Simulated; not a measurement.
# C3OPH9, PBE: a self-consistent calculation at fixed positions

Program: an electronic-structure code (development build), plane waves with its own PAW datasets. The system is an isolated atom, molecule or cluster in a periodic box.

## Input

Lengths are in Å, energies in eV and positions fractional. Keys for the starting density, mixing and convergence are left out.

```yaml
crystal:
  lattice:
    - [15.161155, 0.0, 0.0]
    - [0.0, 15.343007, 0.0]
    - [0.0, 0.0, 13.66877]
  atoms:
    - { symbol: C, position: [0.483957297, 0.409075912, 0.551404141] }
    - { symbol: C, position: [0.524053305, 0.42378259, 0.458482028] }
    - { symbol: O, position: [0.498054225, 0.506506815, 0.419293031] }
    - { symbol: P, position: [0.569104746, 0.595279932, 0.47492838] }
    - { symbol: C, position: [0.388613998, 0.403038459, 0.535619885] }
    - { symbol: H, position: [0.507054396, 0.352034228, 0.578402248] }
    - { symbol: H, position: [0.498687767, 0.457761617, 0.604846386] }
    - { symbol: H, position: [0.599731966, 0.422034422, 0.466421583] }
    - { symbol: H, position: [0.508053215, 0.376067826, 0.40354147] }
    - { symbol: H, position: [0.643743265, 0.555120016, 0.458051759] }
    - { symbol: H, position: [0.564661335, 0.647965772, 0.395153614] }
    - { symbol: H, position: [0.356256735, 0.377399029, 0.6026385] }
    - { symbol: H, position: [0.374270466, 0.360167545, 0.475556844] }
    - { symbol: H, position: [0.356945452, 0.468320932, 0.519774587] }
kpoints:
  mp_grid: { grid: [1, 1, 1], shift: [0.0, 0.0, 0.0] }
magnetization:
  spin_polarized: false
scf:
  occupations: { method: fixed }
  lower_state_search: "off"
hamiltonian:
  pseudopotentials: { kind: paw }
  xc: pbe
basis:
  ecutwfc: 420
```

## Result

- Free energy: -2218.3217 eV per cell, -158.4515 eV per atom (its zero depends on the PAW datasets)
- Valence electrons: 32
- k-points at the start of the run: 1
- Spin: not polarised

Electrons near each atom are the smooth valence density's integral over a sphere (radii in Å: C 1.06, O 0.95, P 1.39, H 0.66). The spheres may overlap, only waves up to 11 Å⁻¹ are summed, and the values aren't ionic charges.

| Atom | Electrons |
|---|---|
| C 1 | 5.03 |
| C 2 | 4.87 |
| O 3 | 5.76 |
| P 4 | 5.11 |
| C 5 | 4.69 |
| H 6 | 0.99 |
| H 7 | 0.91 |
| H 8 | 0.83 |
| H 9 | 0.90 |
| H 10 | 0.84 |
| H 11 | 0.79 |
| H 12 | 0.86 |
| H 13 | 0.90 |
| H 14 | 0.83 |

Long-wave Fourier components of the smooth valence density, as its integral over the cell times exp(-iG·r), in electrons:

| h k l | d, Å | Re | Im |
|---|---|---|---|
| 0 1 0 | 15.343 | -26.8 | -5.90 |
| 1 0 0 | 15.161 | -28.2 | -0.90 |
| 0 0 1 | 13.669 | -28.9 | -2.53 |
| 1 1 0 | 10.784 | 19.9 | 5.68 |
| 1 -1 0 | 10.784 | 27.6 | -4.45 |
| 0 1 1 | 10.206 | 26.3 | 7.95 |
| 0 1 -1 | 10.206 | 22.2 | 2.92 |
| 1 0 1 | 10.152 | 27.5 | 3.50 |
| 1 0 -1 | 10.152 | 23.4 | -1.81 |
| 1 1 1 | 8.466 | -21.2 | -8.20 |
| 1 1 -1 | 8.466 | -14.5 | -2.28 |
| 1 -1 1 | 8.466 | -24.8 | 1.85 |
| 1 -1 -1 | 8.466 | -25.0 | 6.32 |
| 0 2 0 | 7.671 | 14.5 | 9.14 |

This state isn't known to be the ground state.
